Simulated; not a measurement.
# MnAg2, a composed functional: a self-consistent calculation at fixed positions

Program: an electronic-structure code (development build), plane waves with its own PAW datasets. The cell is a known structure type with other elements put in, then strained and with its atoms displaced. It was generated, and needn't be a real material.

## Input

Lengths are in Å, energies in eV and positions fractional. Keys for the starting density, mixing and convergence are left out.

```yaml
crystal:
  lattice:
    - [3.384492, -0.03036, -0.025678]
    - [-1.718538, 2.909988, -0.126378]
    - [-1.744311, 0.709041, 5.688126]
  atoms:
    - { symbol: Mn, position: [0.019522, 0.001777, 0.031111] }
    - { symbol: Ag, position: [0.271762, 0.68434, 0.770895] }
    - { symbol: Ag, position: [0.729651, 0.239008, 0.249168] }
kpoints:
  mp_grid: { grid: [6, 6, 3], shift: [0.0, 0.5, 0.5] }
magnetization:
  spin_polarized: false
scf:
  occupations: { method: cold, width: 0.0448 }
  lower_state_search: "off"
hamiltonian:
  pseudopotentials: { kind: paw }
  xc: { exchange: r2scan, correlation: pbe }
basis:
  ecutwfc: 500
```

## Result

- Free energy: -19104.6786 eV per cell, -6368.2262 eV per atom (its zero depends on the PAW datasets)
- Energy extrapolated to zero smearing: -19104.6789 eV per cell
- Valence electrons: 53
- k-points at the start of the run: 54
- Spin: not polarised

Electrons near each atom are the smooth valence density's integral over a sphere (radii in Å: Mn 1.40, Ag 1.40). The spheres may overlap, only waves up to 11 Å⁻¹ are summed, and the values aren't ionic charges.

| Atom | Electrons |
|---|---|
| Mn 1 | 15.09 |
| Ag 2 | 18.18 |
| Ag 3 | 18.37 |

Long-wave Fourier components of the smooth valence density, as its integral over the cell times exp(-iG·r), in electrons:

| h k l | d, Å | Re | Im |
|---|---|---|---|
| 0 0 1 | 5.702 | 15.5 | -2.73 |
| 0 1 0 | 2.890 | 6.09 | -1.08 |
| 1 -1 -1 | 2.884 | 15.7 | -0.17 |
| 0 0 2 | 2.851 | -14.5 | -0.81 |
| 1 0 0 | 2.825 | 6.72 | -1.22 |
| 1 -1 0 | 2.813 | -12.3 | 4.46 |
| 1 0 -1 | 2.795 | -13.9 | -0.67 |
| 0 1 1 | 2.658 | -13.0 | -6.03 |
| 0 1 -1 | 2.505 | 29.0 | 7.98 |
| 1 -1 -2 | 2.387 | 28.7 | 0.02 |
| 1 0 1 | 2.331 | 27.9 | -4.05 |
| 1 0 -2 | 2.280 | 8.01 | 2.26 |
| 1 -1 1 | 2.270 | 1.15 | -0.37 |
| 0 1 2 | 2.108 | 7.83 | -3.08 |

This state isn't known to be the ground state.
